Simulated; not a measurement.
# Rh4Sn2Mn2, revPBE +U: a self-consistent calculation at fixed positions

Program: an electronic-structure code (development build), plane waves with its own PAW datasets. The cell is a crystal's, with a point defect. It was generated, and needn't be a real material.

## Input

Lengths are in Å, energies in eV and positions fractional. Keys for the starting density, mixing and convergence are left out.

```yaml
crystal:
  lattice:
    - [-3.227721, -4.1e-05, 3.229545]
    - [3.228228, 0.000198, 3.230053]
    - [0.000239, 6.459786, 0.000158]
  atoms:
    - { symbol: Rh, position: [0.985317, 0.491038, 0.239187], spin: 1, spin_axis: [-0.31611, 0.89443, 0.31634] }
    - { symbol: Sn, position: [0.480057, 0.996544, 0.750705] }
    - { symbol: Rh, position: [0.013355, 0.487657, 0.751664], spin: 1, spin_axis: [-0.31617, -0.89442, 0.3163] }
    - { symbol: Rh, position: [0.498824, 0.010302, 0.252563], spin: 1, spin_axis: [-0.31611, 0.89443, 0.31634] }
    - { symbol: Mn, position: [0.994011, 0.007566, 0.003543], spin: 4.5, spin_axis: [-0.31617, -0.89442, 0.3163] }
    - { symbol: Mn, position: [0.511627, 0.491776, 0.505246], spin: 4.5, spin_axis: [-0.31611, 0.89443, 0.31634] }
    - { symbol: Rh, position: [0.011435, 0.022034, 0.492387], spin: 1, spin_axis: [-0.31617, -0.89442, 0.3163] }
    - { symbol: Sn, position: [0.495804, 0.512341, 0.982616] }
kpoints:
  mp_grid: { grid: [4, 4, 3], shift: [0.5, 0.5, 0.0] }
magnetization:
  noncollinear: true
  spin_orbit: false
scf:
  occupations: { method: fermi_dirac }
hamiltonian:
  pseudopotentials: { kind: paw }
  xc: revpbe
  hubbard:
    projectors: all-electron-ortho-atomic
    sites: [{ species: Rh, l: d, u_eff: 3.5 }]
basis:
  ecutwfc: 420
```

## Result

- Free energy: -45488.9611 eV per cell, -5686.1201 eV per atom (its zero depends on the PAW datasets)
- Energy extrapolated to zero smearing: -45488.8883 eV per cell
- Valence electrons: 126
- k-points at the start of the run: 48
- Spin: spinor wavefunctions
- Total spin moment of the cell: about (-7.8, 0.7, 7.8) μB

Electrons near each atom are the smooth valence density's integral over a sphere (radii in Å: Rh 1.40, Sn 1.40, Mn 1.40). The spheres may overlap, only waves up to 11 Å⁻¹ are summed, and the values aren't ionic charges. The spin moments are the program's own, under a smooth weight round each atom that overlaps its neighbours', so an atom can show some of a neighbour's spin and they needn't add up to the total.

| Atom | Electrons | Spin moment (x, y, z), μB |
|---|---|---|
| Rh 1 | 16.18 | -0.51, 0.05, 0.51 |
| Sn 2 | 12.44 | -0.01, 0.00, 0.01 |
| Rh 3 | 16.32 | -0.39, 0.04, 0.39 |
| Rh 4 | 16.20 | -0.49, 0.04, 0.49 |
| Mn 5 | 14.16 | -2.52, 0.21, 2.53 |
| Mn 6 | 14.09 | -2.58, 0.26, 2.58 |
| Rh 7 | 16.15 | -0.63, 0.06, 0.63 |
| Sn 8 | 12.41 | 0.01, 0.00, -0.01 |

Eigenvalues of the Hubbard occupation matrices (spin and orbital together):

- Rh 1 4d: 0.61 0.66 0.86 0.87 0.88 0.90 0.92 0.93 0.96 0.96
- Rh 3 4d: 0.53 0.84 0.86 0.88 0.88 0.89 0.89 0.94 0.94 0.96
- Rh 4 4d: 0.61 0.69 0.85 0.86 0.87 0.91 0.91 0.93 0.95 0.96
- Rh 7 4d: 0.25 0.81 0.82 0.85 0.90 0.92 0.93 0.94 0.97 0.98

Long-wave Fourier components of the smooth valence density, as its integral over the cell times exp(-iG·r), in electrons:

| h k l | d, Å | Re | Im |
|---|---|---|---|
| 0 0 1 | 6.460 | -2.20 | -2.42 |
| 0 1 0 | 4.567 | -0.10 | -4.85 |
| 1 0 0 | 4.566 | 6.26 | -1.21 |
| 0 1 1 | 3.729 | -0.79 | -2.80 |
| 0 1 -1 | 3.729 | 1.02 | 7.73 |
| 1 0 -1 | 3.729 | -0.98 | -0.54 |
| 1 0 1 | 3.729 | 5.61 | 1.15 |
| 0 0 2 | 3.230 | -1.50 | 0.86 |
| 1 1 0 | 3.230 | -1.34 | -5.40 |
| 1 -1 0 | 3.228 | -1.27 | 0.95 |
| 1 1 1 | 2.889 | -2.95 | 4.71 |
| 1 1 -1 | 2.889 | -3.14 | -1.20 |
| 1 -1 -1 | 2.888 | -1.25 | -0.88 |
| 1 -1 1 | 2.887 | -5.26 | 5.39 |

This state isn't known to be the ground state.
